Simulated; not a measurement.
# Be2Cu2, LDA: a self-consistent calculation at fixed positions

Program: an electronic-structure code (development build), plane waves with its own PAW datasets. The cell matches entry 9008807 of the Crystallography Open Database, at 0.994 times its volume per atom.

## Input

Lengths are in Å, energies in eV and positions fractional. Keys for the starting density, mixing and convergence are left out.

```yaml
crystal:
  lattice:
    - [2.69212597, 0.0, 0.0]
    - [0.0, 5.38425195, 0.0]
    - [0.0, 0.0, 2.69212597]
  atoms:
    - { symbol: Be, position: [0.0, 0.0, 0.0] }
    - { symbol: Be, position: [0.0, 0.5, 0.0] }
    - { symbol: Cu, position: [0.5, 0.25, 0.5], spin: 1, spin_axis: [-0.3169, 0.20971, -0.92498] }
    - { symbol: Cu, position: [0.5, 0.75, 0.5], spin: 1, spin_axis: [0.00078, -0.96157, 0.27457] }
kpoints:
  mp_grid: { grid: [7, 4, 7], shift: [0.5, 0.5, 0.5] }
magnetization:
  noncollinear: true
  spin_orbit: false
scf:
  occupations: { method: methfessel_paxton, width: 0.1271 }
hamiltonian:
  pseudopotentials: { kind: paw }
  xc: lda
basis:
  ecutwfc: 420
```

## Result

- Free energy: -13288.3101 eV per cell, -3322.0775 eV per atom (its zero depends on the PAW datasets)
- Energy extrapolated to zero smearing: -13288.3092 eV per cell
- Valence electrons: 42
- k-points at the start of the run: 20
- Spin: spinor wavefunctions, with every site's spin moment under 0.01 μB

Electrons near each atom are the smooth valence density's integral over a sphere (radii in Å: Be 1.31, Cu 1.40). The spheres may overlap, only waves up to 11 Å⁻¹ are summed, and the values aren't ionic charges.

| Atom | Electrons |
|---|---|
| Be 1 | 2.18 |
| Be 2 | 2.18 |
| Cu 3 | 19.09 |
| Cu 4 | 19.09 |

Long-wave Fourier components of the smooth valence density, as its integral over the cell times exp(-iG·r), in electrons:

| h k l | d, Å | Re | Im |
|---|---|---|---|
| 0 2 0 | 2.692 | -26.7 | 0.00 |
| 0 0 1 | 2.692 | -26.7 | 0.00 |
| 1 0 0 | 2.692 | -26.7 | 0.00 |
| 0 2 1 | 1.904 | 21.7 | 0.00 |
| 0 2 -1 | 1.904 | 21.7 | 0.00 |
| 1 2 0 | 1.904 | 21.7 | 0.00 |
| 1 -2 0 | 1.904 | 21.7 | 0.00 |
| 1 0 1 | 1.904 | 21.7 | 0.00 |
| 1 0 -1 | 1.904 | 21.7 | 0.00 |
| 1 2 1 | 1.554 | -17.9 | 0.00 |
| 1 2 -1 | 1.554 | -17.9 | 0.00 |
| 1 -2 1 | 1.554 | -17.9 | 0.00 |
| 1 -2 -1 | 1.554 | -17.9 | 0.00 |
| 0 4 0 | 1.346 | 14.8 | 0.00 |

This state isn't known to be the ground state.
